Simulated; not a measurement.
# Na4O8Pt2In2, PBE: a self-consistent calculation at fixed positions

Program: an electronic-structure code (development build), plane waves with its own PAW datasets. The cell is a crystal's, with a point defect. It was generated, and needn't be a real material.

## Input

Lengths are in Å, energies in eV and positions fractional. Keys for the starting density, mixing and convergence are left out.

```yaml
crystal:
  lattice:
    - [5.670526, -0.009888, -0.001332]
    - [-0.014408, 7.621191, -0.005104]
    - [-0.001401, -0.003986, 5.957837]
  atoms:
    - { symbol: Na, position: [0.468502, 0.258693, 0.322446] }
    - { symbol: Na, position: [0.968293, 0.759261, 0.651158] }
    - { symbol: O, position: [0.932613, 0.214528, 0.380777] }
    - { symbol: O, position: [0.424664, 0.726315, 0.620224] }
    - { symbol: O, position: [0.410724, 0.540102, 0.160506] }
    - { symbol: O, position: [0.935179, 0.056463, 0.845107] }
    - { symbol: O, position: [0.373047, 0.954114, 0.213415] }
    - { symbol: O, position: [0.848002, 0.452637, 0.80943] }
    - { symbol: Pt, position: [0.995434, 0.489151, 0.178839] }
    - { symbol: Na, position: [0.481729, 0.98304, 0.825466] }
    - { symbol: Na, position: [0.998924, 0.981056, 0.187674] }
    - { symbol: Pt, position: [0.505076, 0.506081, 0.82126] }
    - { symbol: O, position: [0.846179, 0.772499, 0.307485] }
    - { symbol: O, position: [0.337269, 0.275001, 0.721179] }
    - { symbol: In, position: [0.002515, 0.249037, 0.676731] }
    - { symbol: In, position: [0.50412, 0.736873, 0.292393] }
kpoints:
  mp_grid: { grid: [3, 3, 3], shift: [0.5, 0.0, 0.0] }
magnetization:
  spin_polarized: false
scf:
  occupations: { method: fermi_dirac }
hamiltonian:
  pseudopotentials: { kind: paw }
  xc: pbe
basis:
  ecutwfc: 420
```

## Result

- Free energy: -46714.5705 eV per cell, -2919.6607 eV per atom (its zero depends on the PAW datasets)
- Energy extrapolated to zero smearing: -46714.3287 eV per cell
- Valence electrons: 146
- k-points at the start of the run: 14
- Spin: not polarised

Electrons near each atom are the smooth valence density's integral over a sphere (radii in Å: Na 1.40, O 0.95, Pt 1.40, In 1.40). The spheres may overlap, only waves up to 11 Å⁻¹ are summed, and the values aren't ionic charges.

| Atom | Electrons |
|---|---|
| Na 1 | 8.26 |
| Na 2 | 8.33 |
| O 3 | 5.64 |
| O 4 | 5.59 |
| O 5 | 5.72 |
| O 6 | 5.68 |
| O 7 | 5.65 |
| O 8 | 5.63 |
| Pt 9 | 16.49 |
| Na 10 | 8.30 |
| Na 11 | 8.94 |
| Pt 12 | 16.88 |
| O 13 | 5.62 |
| O 14 | 5.63 |
| In 15 | 12.81 |
| In 16 | 12.73 |

Long-wave Fourier components of the smooth valence density, as its integral over the cell times exp(-iG·r), in electrons:

| h k l | d, Å | Re | Im |
|---|---|---|---|
| 0 1 0 | 7.621 | -16.5 | 0.81 |
| 0 0 1 | 5.958 | 2.53 | -2.12 |
| 1 0 0 | 5.670 | 0.46 | -0.44 |
| 0 1 -1 | 4.697 | -19.5 | 2.46 |
| 0 1 1 | 4.691 | 6.19 | -3.12 |
| 1 -1 0 | 4.557 | 10.7 | 12.2 |
| 1 1 0 | 4.542 | 3.04 | -17.1 |
| 1 0 -1 | 4.108 | -1.67 | 5.23 |
| 1 0 1 | 4.106 | -4.75 | -6.14 |
| 0 2 0 | 3.811 | 5.32 | 3.21 |
| 1 -1 1 | 3.620 | -1.83 | 6.63 |
| 1 -1 -1 | 3.619 | -1.89 | -12.1 |
| 1 1 -1 | 3.614 | -0.60 | -9.97 |
| 1 1 1 | 3.610 | 5.41 | 9.72 |

This state isn't known to be the ground state.
